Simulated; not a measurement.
# Eu2O2I2, PBE: a self-consistent calculation at fixed positions

Program: an electronic-structure code (development build), plane waves with its own PAW datasets. The cell is disordered. It was generated, and needn't be a real material.

## Input

Lengths are in Å, energies in eV and positions fractional. Keys for the starting density, mixing and convergence are left out.

```yaml
crystal:
  lattice:
    - [5.829234, -0.288042, 0.235782]
    - [0.977857, 4.918735, 0.817744]
    - [0.566411, 0.327162, 5.746796]
  atoms:
    - { symbol: Eu, position: [0.429141, 0.145502, 0.833659] }
    - { symbol: Eu, position: [0.871687, 0.623062, 0.614142] }
    - { symbol: O, position: [0.045081, 0.20476, 0.259861] }
    - { symbol: O, position: [0.276297, 0.37628, 0.375943] }
    - { symbol: I, position: [0.662589, 0.450567, 0.174562] }
    - { symbol: I, position: [0.36538, 0.853946, 0.401713] }
kpoints:
  mp_grid: { grid: [3, 4, 3], shift: [0.0, 0.5, 0.0] }
magnetization:
  spin_polarized: false
scf:
  occupations: { method: fermi_dirac }
  lower_state_search: "off"
hamiltonian:
  pseudopotentials: { kind: paw }
  xc: pbe
basis:
  ecutwfc: 420
```

## Result

- Free energy: -33676.4025 eV per cell, -5612.7338 eV per atom (its zero depends on the PAW datasets)
- Energy extrapolated to zero smearing: -33675.4916 eV per cell
- Valence electrons: 80
- k-points at the start of the run: 18
- Spin: not polarised

Electrons near each atom are the smooth valence density's integral over a sphere (radii in Å: Eu 1.40, O 0.95, I 1.40). The spheres may overlap, only waves up to 11 Å⁻¹ are summed, and the values aren't ionic charges.

| Atom | Electrons |
|---|---|
| Eu 1 | 14.69 |
| Eu 2 | 14.70 |
| O 3 | 5.39 |
| O 4 | 5.43 |
| I 5 | 15.08 |
| I 6 | 15.12 |

Long-wave Fourier components of the smooth valence density, as its integral over the cell times exp(-iG·r), in electrons:

| h k l | d, Å | Re | Im |
|---|---|---|---|
| 1 0 0 | 5.743 | -15.6 | -1.45 |
| 0 0 1 | 5.594 | -13.0 | -9.42 |
| 0 1 0 | 4.903 | -8.44 | -3.60 |
| 1 0 1 | 4.233 | -9.95 | 9.58 |
| 0 1 1 | 4.163 | -1.41 | -10.2 |
| 1 1 0 | 3.980 | -13.6 | -16.2 |
| 1 0 -1 | 3.814 | -5.04 | 4.89 |
| 1 1 1 | 3.707 | -12.0 | -17.2 |
| 1 -1 0 | 3.520 | -4.34 | -24.8 |
| 0 1 -1 | 3.344 | 3.36 | -22.9 |
| 1 -1 -1 | 3.112 | -6.43 | -1.92 |
| 1 1 -1 | 2.918 | 23.0 | 24.5 |
| 2 0 0 | 2.872 | -0.48 | 16.5 |
| 1 -1 1 | 2.862 | 16.7 | -7.24 |

This state isn't known to be the ground state.
